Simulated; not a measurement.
# Os4Th2, HSE06: a self-consistent calculation at fixed positions

Program: an electronic-structure code (development build), plane waves with its own PAW datasets. The cell matches entry 1523003 of the Crystallography Open Database, at 1.008 times its volume per atom.

## Input

Lengths are in Å, energies in eV and positions fractional. Keys for the starting density, mixing and convergence are left out.

```yaml
crystal:
  lattice:
    - [0.0, 3.86843, 3.86843]
    - [3.86843, 0.0, 3.86843]
    - [3.86843, 3.86843, 0.0]
  atoms:
    - { symbol: Os, position: [0.625, 0.625, 0.625] }
    - { symbol: Os, position: [0.125, 0.625, 0.625] }
    - { symbol: Os, position: [0.625, 0.625, 0.125] }
    - { symbol: Os, position: [0.625, 0.125, 0.625] }
    - { symbol: Th, position: [0.0, 0.0, 0.0] }
    - { symbol: Th, position: [0.25, 0.25, 0.25] }
kpoints:
  mp_grid: { grid: [2, 2, 2], shift: [0, 0, 0] }
magnetization:
  spin_polarized: false
scf:
  occupations: { method: cold, width: 0.0712 }
hamiltonian:
  pseudopotentials: { kind: paw }
  xc: hse06
basis:
  ecutwfc: 420
```

## Result

The hybrid ran on the mesh above. Its free energy and density were then corrected to a 4×4×4 mesh, by adding the change that a PBE run showed between the two meshes.

- Free energy: -72016.5211 eV per cell, -12002.7535 eV per atom (its zero depends on the PAW datasets)
- Valence electrons: 88
- k-points at the start of the run: 3
- Spin: not polarised

Electrons near each atom are the smooth valence density's integral over a sphere (radii in Å: Os 1.40, Th 1.40). The spheres may overlap, only waves up to 11 Å⁻¹ are summed, and the values aren't ionic charges.

| Atom | Electrons |
|---|---|
| Os 1 | 14.94 |
| Os 2 | 14.94 |
| Os 3 | 14.94 |
| Os 4 | 14.94 |
| Th 5 | 8.62 |
| Th 6 | 8.62 |

Long-wave Fourier components of the smooth valence density, as its integral over the cell times exp(-iG·r), in electrons:

| h k l | d, Å | Re | Im |
|---|---|---|---|
| 0 0 1 | 4.467 | -10.4 | 10.4 |
| 0 1 0 | 4.467 | -10.4 | 10.4 |
| 1 0 0 | 4.467 | -10.4 | 10.4 |
| 1 1 1 | 4.467 | -10.4 | -10.4 |
| 0 1 -1 | 2.735 | 5.91 | 0.00 |
| 1 0 -1 | 2.735 | 5.91 | 0.00 |
| 1 1 2 | 2.735 | 5.91 | 0.00 |
| 1 2 1 | 2.735 | 5.91 | 0.00 |
| 1 -1 0 | 2.735 | 5.91 | 0.00 |
| 2 1 1 | 2.735 | 5.91 | 0.00 |
| 0 1 2 | 2.333 | 11.3 | 11.3 |
| 0 2 1 | 2.333 | 11.3 | 11.3 |
| 1 0 2 | 2.333 | 11.3 | 11.3 |
| 1 1 -1 | 2.333 | 11.3 | -11.3 |

This state isn't known to be the ground state.
